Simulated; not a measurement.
# Lu, PBE: a self-consistent calculation at fixed positions

Program: an electronic-structure code (development build), plane waves with its own PAW datasets. The system is an isolated atom, molecule or cluster in a periodic box.

## Input

Lengths are in Å, energies in eV and positions fractional. Keys for the starting density, mixing and convergence are left out.

```yaml
crystal:
  lattice:
    - [7.432356, 0.0, 0.0]
    - [0.0, 9.316932, 0.0]
    - [0.0, 0.0, 9.21014]
  atoms:
    - { symbol: Lu, position: [0.296417, 0.344615, 0.252762] }
kpoints:
  mp_grid: { grid: [1, 1, 1], shift: [0.0, 0.0, 0.0] }
magnetization:
  spin_polarized: false
scf:
  occupations: { method: fermi_dirac }
  lower_state_search: "off"
hamiltonian:
  pseudopotentials: { kind: paw }
  xc: pbe
basis:
  ecutwfc: 420
```

## Result

- Free energy: -14728.3848 eV per cell, -14728.3848 eV per atom (its zero depends on the PAW datasets)
- Energy extrapolated to zero smearing: -14728.2367 eV per cell
- Valence electrons: 25
- k-points at the start of the run: 1
- Spin: not polarised

Electrons near each atom are the smooth valence density's integral over a sphere (radii in Å: Lu 1.40). The spheres may overlap, only waves up to 11 Å⁻¹ are summed, and the values aren't ionic charges.

| Atom | Electrons |
|---|---|
| Lu 1 | 22.69 |

Long-wave Fourier components of the smooth valence density, as its integral over the cell times exp(-iG·r), in electrons:

| h k l | d, Å | Re | Im |
|---|---|---|---|
| 0 1 0 | 9.317 | -13.2 | -19.6 |
| 0 0 1 | 9.210 | -0.41 | -23.6 |
| 1 0 0 | 7.432 | -6.59 | -21.9 |
| 0 1 1 | 6.550 | -18.4 | 12.9 |
| 0 1 -1 | 6.550 | 18.8 | -12.3 |
| 1 1 0 | 5.810 | -13.8 | 17.0 |
| 1 -1 0 | 5.810 | 20.9 | 6.53 |
| 1 0 1 | 5.784 | -20.8 | 6.65 |
| 1 0 -1 | 5.784 | 21.1 | -5.92 |
| 1 1 1 | 4.914 | 16.5 | 13.0 |
| 1 1 -1 | 4.914 | -16.0 | -13.5 |
| 1 -1 1 | 4.914 | 5.91 | -20.1 |
| 1 -1 -1 | 4.914 | -6.60 | 19.9 |
| 0 2 0 | 4.659 | -7.73 | 19.2 |

This state isn't known to be the ground state.
